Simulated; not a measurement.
# Rh8Eu2Ga2, PBE: a self-consistent calculation at fixed positions

Program: an electronic-structure code (development build), plane waves with its own PAW datasets. The cell is a known structure type with other elements put in, then strained and with its atoms displaced. It was generated, and needn't be a real material.

## Input

Lengths are in Å, energies in eV and positions fractional. Keys for the starting density, mixing and convergence are left out.

```yaml
crystal:
  lattice:
    - [2.851651, 4.932753, -0.006474]
    - [-2.859176, 4.937098, -0.01428]
    - [0.010341, -0.015872, 7.617436]
  atoms:
    - { symbol: Rh, position: [0.505039, 0.5067, 0.306328] }
    - { symbol: Rh, position: [0.499328, 0.008361, 0.301849] }
    - { symbol: Rh, position: [0.009742, 0.489246, 0.302517] }
    - { symbol: Rh, position: [0.997508, 0.491321, 0.691049] }
    - { symbol: Rh, position: [0.516729, 0.994651, 0.689216] }
    - { symbol: Rh, position: [0.50819, 0.494474, 0.699261] }
    - { symbol: Eu, position: [0.993881, 0.013957, 0.507162] }
    - { symbol: Rh, position: [0.341804, 0.321948, 0.996502] }
    - { symbol: Rh, position: [0.663541, 0.665639, 0.996899] }
    - { symbol: Eu, position: [0.998217, 0.998632, 0.999959] }
    - { symbol: Ga, position: [0.32807, 0.335021, 0.496162] }
    - { symbol: Ga, position: [0.67535, 0.65331, 0.50457] }
kpoints:
  mp_grid: { grid: [4, 4, 3], shift: [0.0, 0.5, 0.5] }
magnetization:
  spin_polarized: false
scf:
  occupations: { method: fermi_dirac }
  lower_state_search: "off"
hamiltonian:
  pseudopotentials: { kind: paw }
  xc: pbe
basis:
  ecutwfc: 420
```

## Result

- Free energy: -76307.6471 eV per cell, -6358.9706 eV per atom (its zero depends on the PAW datasets)
- Energy extrapolated to zero smearing: -76306.6034 eV per cell
- Valence electrons: 196
- k-points at the start of the run: 24
- Spin: not polarised

Electrons near each atom are the smooth valence density's integral over a sphere (radii in Å: Rh 1.40, Eu 1.40, Ga 1.40). The spheres may overlap, only waves up to 11 Å⁻¹ are summed, and the values aren't ionic charges.

| Atom | Electrons |
|---|---|
| Rh 1 | 16.49 |
| Rh 2 | 16.43 |
| Rh 3 | 16.51 |
| Rh 4 | 16.59 |
| Rh 5 | 16.50 |
| Rh 6 | 16.48 |
| Eu 7 | 14.74 |
| Rh 8 | 15.94 |
| Rh 9 | 15.94 |
| Eu 10 | 14.57 |
| Ga 11 | 13.98 |
| Ga 12 | 14.07 |

Long-wave Fourier components of the smooth valence density, as its integral over the cell times exp(-iG·r), in electrons:

| h k l | d, Å | Re | Im |
|---|---|---|---|
| 0 0 1 | 7.617 | -24.9 | 1.05 |
| 0 1 0 | 4.946 | -27.4 | -3.94 |
| 1 0 0 | 4.940 | -27.2 | 3.00 |
| 1 1 0 | 4.935 | -27.1 | -1.67 |
| 0 1 -1 | 4.157 | 8.29 | 1.65 |
| 1 1 -1 | 4.150 | 6.55 | 0.11 |
| 1 0 1 | 4.145 | 1.42 | -0.61 |
| 1 0 -1 | 4.144 | 7.53 | -1.14 |
| 0 1 1 | 4.140 | 6.94 | 1.69 |
| 1 1 1 | 4.134 | 7.15 | 1.96 |
| 0 0 2 | 3.809 | 10.6 | -1.25 |
| 0 1 -2 | 3.024 | 15.3 | 1.68 |
| 1 1 -2 | 3.021 | 16.2 | -1.21 |
| 1 0 2 | 3.017 | 18.5 | -2.03 |

This state isn't known to be the ground state.
